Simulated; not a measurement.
# CdSbS4Li2, r2SCAN: a self-consistent calculation at fixed positions

Program: an electronic-structure code (development build), plane waves with its own PAW datasets. The cell is a known structure type with other elements put in, at an estimated volume, with no exact symmetry. It was generated, and needn't be a real material.

## Input

Lengths are in Å, energies in eV and positions fractional. Keys for the starting density, mixing and convergence are left out.

```yaml
crystal:
  lattice:
    - [-3.36695989, 3.27040017, 4.15231672]
    - [3.15298423, -3.25390007, 3.95860519]
    - [3.437401, 3.32434118, -4.13844782]
  atoms:
    - { symbol: Cd, position: [0.00076, 0.991746, 0.996907] }
    - { symbol: Sb, position: [0.498104, 0.496672, 0.998787] }
    - { symbol: S, position: [0.461063, 0.463451, 0.600162] }
    - { symbol: S, position: [0.53071, 0.1372, 0.007136] }
    - { symbol: S, position: [0.856737, 0.86537, 0.399634] }
    - { symbol: S, position: [0.137331, 0.537626, 0.004491] }
    - { symbol: Li, position: [0.75295, 0.252881, 0.503445] }
    - { symbol: Li, position: [0.247235, 0.745803, 0.496107] }
kpoints:
  mp_grid: { grid: [4, 4, 4], shift: [0.5, 0.5, 0.0] }
magnetization:
  spin_polarized: false
scf:
  occupations: { method: methfessel_paxton, width: 0.2099 }
  lower_state_search: "off"
hamiltonian:
  pseudopotentials: { kind: paw }
  xc: r2scan
basis:
  ecutwfc: 500
```

## Result

- Free energy: -18805.6585 eV per cell, -2350.7073 eV per atom (its zero depends on the PAW datasets)
- Energy extrapolated to zero smearing: -18805.6580 eV per cell
- Valence electrons: 65
- k-points at the start of the run: 32
- Spin: not polarised

Electrons near each atom are the smooth valence density's integral over a sphere (radii in Å: Cd 1.40, Sb 1.40, S 1.32, Li 1.40). The spheres may overlap, only waves up to 11 Å⁻¹ are summed, and the values aren't ionic charges.

| Atom | Electrons |
|---|---|
| Cd 1 | 18.50 |
| Sb 2 | 13.48 |
| S 3 | 5.36 |
| S 4 | 5.46 |
| S 5 | 5.42 |
| S 6 | 5.38 |
| Li 7 | 2.77 |
| Li 8 | 2.73 |

Long-wave Fourier components of the smooth valence density, as its integral over the cell times exp(-iG·r), in electrons:

| h k l | d, Å | Re | Im |
|---|---|---|---|
| 1 0 -1 | 5.248 | 2.25 | -0.90 |
| 1 0 0 | 5.127 | 2.17 | -0.33 |
| 0 1 -1 | 5.102 | 2.36 | 0.48 |
| 0 1 0 | 4.980 | 2.24 | 0.61 |
| 0 0 1 | 4.709 | 25.3 | 0.07 |
| 1 -1 0 | 4.609 | 25.2 | -0.86 |
| 1 1 -1 | 4.051 | 14.9 | 0.43 |
| 1 -1 1 | 3.297 | 17.7 | -0.70 |
| 1 -1 -1 | 3.291 | 17.6 | -1.71 |
| 1 1 -2 | 3.125 | 25.6 | 9.32 |
| 2 0 -1 | 3.107 | 26.5 | -9.21 |
| 1 1 0 | 3.019 | 25.4 | 9.62 |
| 0 2 -1 | 2.983 | 25.3 | -6.98 |
| 1 0 -2 | 2.831 | 5.82 | -5.39 |

This state isn't known to be the ground state.
